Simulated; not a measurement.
# Cu4La4Mg2, a composed functional: a self-consistent calculation at fixed positions

Program: an electronic-structure code (development build), plane waves with its own PAW datasets. The cell is strained, with displaced atoms. It was generated, and needn't be a real material.

## Input

Lengths are in Å, energies in eV and positions fractional. Keys for the starting density, mixing and convergence are left out.

```yaml
crystal:
  lattice:
    - [7.818394, -0.132002, -0.094652]
    - [-0.132002, 8.130779, -0.027153]
    - [-0.047358, -0.013586, 3.933275]
  atoms:
    - { symbol: Cu, position: [0.375117, 0.885266, 0.994699] }
    - { symbol: Cu, position: [0.117573, 0.382294, 0.002831] }
    - { symbol: Cu, position: [0.616468, 0.120182, 0.004636] }
    - { symbol: Cu, position: [0.88963, 0.615846, 0.989569] }
    - { symbol: La, position: [0.171198, 0.671737, 0.507168] }
    - { symbol: La, position: [0.32152, 0.176627, 0.494122] }
    - { symbol: La, position: [0.820737, 0.3228, 0.520017] }
    - { symbol: La, position: [0.676128, 0.825566, 0.500681] }
    - { symbol: Mg, position: [0.003162, 0.999707, 0.999971] }
    - { symbol: Mg, position: [0.502893, 0.510214, 0.997749] }
kpoints:
  mp_grid: { grid: [1, 1, 3], shift: [0, 0, 0] }
magnetization:
  spin_polarized: false
scf:
  occupations: { method: fermi_dirac }
hamiltonian:
  pseudopotentials: { kind: paw }
  xc:
    exchange: pbe
    correlation: pbe
    exx: [{ coeff: 0.39, omega: 0.584 }, { coeff: 0.118 }]
basis:
  ecutwfc: 420
```

## Result

The hybrid ran on the mesh above. Its free energy and density were then corrected to a 3×3×5 mesh, by adding the change that a PBE run showed between the two meshes.

- Free energy: -55371.2970 eV per cell, -5537.1297 eV per atom (its zero depends on the PAW datasets)
- Valence electrons: 140
- k-points at the start of the run: 2
- Spin: not polarised

Electrons near each atom are the smooth valence density's integral over a sphere (radii in Å: Cu 1.40, La 1.40, Mg 1.40). The spheres may overlap, only waves up to 11 Å⁻¹ are summed, and the values aren't ionic charges.

| Atom | Electrons |
|---|---|
| Cu 1 | 18.51 |
| Cu 2 | 18.53 |
| Cu 3 | 18.52 |
| Cu 4 | 18.53 |
| La 5 | 8.19 |
| La 6 | 8.18 |
| La 7 | 8.17 |
| La 8 | 8.18 |
| Mg 9 | 8.87 |
| Mg 10 | 8.87 |

Long-wave Fourier components of the smooth valence density, as its integral over the cell times exp(-iG·r), in electrons:

| h k l | d, Å | Re | Im |
|---|---|---|---|
| 0 1 0 | 8.127 | -0.20 | -0.21 |
| 1 0 0 | 7.814 | 1.25 | -1.19 |
| 1 -1 0 | 5.729 | -28.0 | -1.19 |
| 1 1 0 | 5.541 | -26.5 | 0.06 |
| 0 2 0 | 4.064 | 8.42 | -1.22 |
| 0 0 1 | 3.932 | 57.7 | 1.77 |
| 2 0 0 | 3.907 | 8.31 | -1.16 |
| 1 -2 0 | 3.655 | -26.8 | -1.67 |
| 2 -1 0 | 3.568 | 25.3 | -0.24 |
| 1 2 0 | 3.557 | 27.6 | 0.02 |
| 0 1 -1 | 3.550 | 1.34 | 1.10 |
| 1 0 -1 | 3.547 | 1.51 | -2.13 |
| 0 1 1 | 3.530 | -1.38 | -1.05 |
| 1 0 1 | 3.479 | 0.06 | -0.33 |

This state isn't known to be the ground state.
